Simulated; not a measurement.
# MoK3F6, r2SCAN +U: a self-consistent calculation at fixed positions

Program: an electronic-structure code (development build), plane waves with its own PAW datasets. The cell is a known structure type with other elements put in, at an estimated volume. It was generated, and needn't be a real material.

## Input

Lengths are in Å, energies in eV and positions fractional. Keys for the starting density, mixing and convergence are left out.

```yaml
crystal:
  lattice:
    - [0.0, 4.483767, 4.483767]
    - [4.483767, 0.0, 4.483767]
    - [4.483767, 4.483767, 0.0]
  atoms:
    - { symbol: Mo, position: [0.0, 0.0, 0.0] }
    - { symbol: K, position: [0.25, 0.25, 0.25] }
    - { symbol: K, position: [0.75, 0.75, 0.75] }
    - { symbol: K, position: [0.5, 0.5, 0.5] }
    - { symbol: F, position: [0.7971, 0.2029, 0.2029] }
    - { symbol: F, position: [0.2029, 0.7971, 0.2029] }
    - { symbol: F, position: [0.2029, 0.7971, 0.7971] }
    - { symbol: F, position: [0.7971, 0.2029, 0.7971] }
    - { symbol: F, position: [0.2029, 0.2029, 0.7971] }
    - { symbol: F, position: [0.7971, 0.7971, 0.2029] }
kpoints:
  mp_grid: { grid: [4, 4, 4], shift: [0.0, 0.0, 0.0] }
magnetization:
  spin_polarized: false
scf:
  occupations: { method: fermi_dirac }
  lower_state_search: "off"
hamiltonian:
  pseudopotentials: { kind: paw }
  xc: r2scan
  hubbard:
    projectors: all-electron-ortho-atomic
    sites: [{ species: Mo, l: d, u_eff: 2.02 }]
basis:
  ecutwfc: 500
```

## Result

- Free energy: -14456.8624 eV per cell, -1445.6862 eV per atom (its zero depends on the PAW datasets)
- Energy extrapolated to zero smearing: -14456.6659 eV per cell
- Valence electrons: 83
- k-points at the start of the run: 8
- Spin: not polarised

Electrons near each atom are the smooth valence density's integral over a sphere (radii in Å: Mo 1.40, K 1.40, F 0.96). The spheres may overlap, only waves up to 11 Å⁻¹ are summed, and the values aren't ionic charges.

| Atom | Electrons |
|---|---|
| Mo 1 | 14.99 |
| K 2 | 7.79 |
| K 3 | 7.79 |
| K 4 | 7.87 |
| F 5 | 6.84 |
| F 6 | 6.84 |
| F 7 | 6.84 |
| F 8 | 6.84 |
| F 9 | 6.84 |
| F 10 | 6.84 |

Eigenvalues of the Hubbard occupation matrices (for one spin):

- Mo 1 4d: 0.27 0.27 0.52 0.52 0.52

Long-wave Fourier components of the smooth valence density, as its integral over the cell times exp(-iG·r), in electrons:

| h k l | d, Å | Re | Im |
|---|---|---|---|
| 0 0 1 | 5.177 | 15.4 | 0.00 |
| 0 1 0 | 5.177 | 15.4 | 0.00 |
| 1 0 0 | 5.177 | 15.4 | 0.00 |
| 1 1 1 | 5.177 | 15.4 | 0.00 |
| 0 1 1 | 4.484 | 18.7 | 0.00 |
| 1 0 1 | 4.484 | 18.7 | 0.00 |
| 1 1 0 | 4.484 | 18.7 | 0.00 |
| 1 2 1 | 3.171 | 16.4 | 0.00 |
| 2 1 1 | 3.171 | 16.4 | 0.00 |
| 0 1 -1 | 3.171 | 16.4 | 0.00 |
| 1 0 -1 | 3.171 | 16.4 | 0.00 |
| 1 1 2 | 3.171 | 16.4 | 0.00 |
| 1 -1 0 | 3.171 | 16.4 | 0.00 |
| 0 1 2 | 2.704 | 0.32 | 0.00 |

A later search on this cell and these settings reached a state 11 meV per atom lower, so the state above isn't the ground state.
